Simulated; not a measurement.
# Si2Pt2Th, r2SCAN: a self-consistent calculation at fixed positions

Program: an electronic-structure code (development build), plane waves with its own PAW datasets. The cell is strained, with displaced atoms. It was generated, and needn't be a real material.

## Input

Lengths are in Å, energies in eV and positions fractional. Keys for the starting density, mixing and convergence are left out.

```yaml
crystal:
  lattice:
    - [0.023982, 4.182382, 0.077149]
    - [4.224934, 0.023982, -0.011546]
    - [2.137732, 2.014481, -5.020316]
  atoms:
    - { symbol: Si, position: [0.376259, 0.383819, 0.256363] }
    - { symbol: Si, position: [0.637033, 0.643546, 0.741398] }
    - { symbol: Pt, position: [0.738878, 0.270031, 0.46891] }
    - { symbol: Pt, position: [0.256212, 0.770603, 0.503313] }
    - { symbol: Th, position: [0.025294, 0.025255, 0.982546] }
kpoints:
  mp_grid: { grid: [5, 5, 4], shift: [0.5, 0.5, 0.0] }
magnetization:
  spin_polarized: false
scf:
  occupations: { method: fermi_dirac, width: 0.0203 }
  lower_state_search: "off"
hamiltonian:
  pseudopotentials: { kind: paw }
  xc: r2scan
basis:
  ecutwfc: 500
```

## Result

- Free energy: -39601.2245 eV per cell, -7920.2449 eV per atom (its zero depends on the PAW datasets)
- Energy extrapolated to zero smearing: -39601.2234 eV per cell
- Valence electrons: 56
- k-points at the start of the run: 51
- Spin: not polarised

Electrons near each atom are the smooth valence density's integral over a sphere (radii in Å: Si 1.40, Pt 1.40, Th 1.40). The spheres may overlap, only waves up to 11 Å⁻¹ are summed, and the values aren't ionic charges.

| Atom | Electrons |
|---|---|
| Si 1 | 4.03 |
| Si 2 | 3.78 |
| Pt 3 | 17.40 |
| Pt 4 | 17.37 |
| Th 5 | 8.48 |

Long-wave Fourier components of the smooth valence density, as its integral over the cell times exp(-iG·r), in electrons:

| h k l | d, Å | Re | Im |
|---|---|---|---|
| 0 0 1 | 5.051 | -22.1 | -1.75 |
| 1 0 0 | 3.913 | 1.73 | -0.85 |
| 0 1 1 | 3.905 | 0.28 | 0.03 |
| 0 1 0 | 3.890 | 3.20 | -0.70 |
| 1 0 1 | 3.814 | 7.34 | 0.23 |
| 1 1 1 | 2.989 | -15.8 | -0.52 |
| 1 -1 0 | 2.954 | -15.7 | -3.02 |
| 1 0 -1 | 2.670 | 2.78 | -0.74 |
| 0 1 2 | 2.640 | 7.93 | 0.29 |
| 0 1 -1 | 2.626 | 5.63 | -1.25 |
| 1 1 0 | 2.597 | 21.0 | -2.89 |
| 1 -1 -1 | 2.583 | 21.1 | 0.78 |
| 1 0 2 | 2.577 | -1.46 | -0.83 |
| 1 1 2 | 2.548 | 20.0 | 0.89 |

This state isn't known to be the ground state.
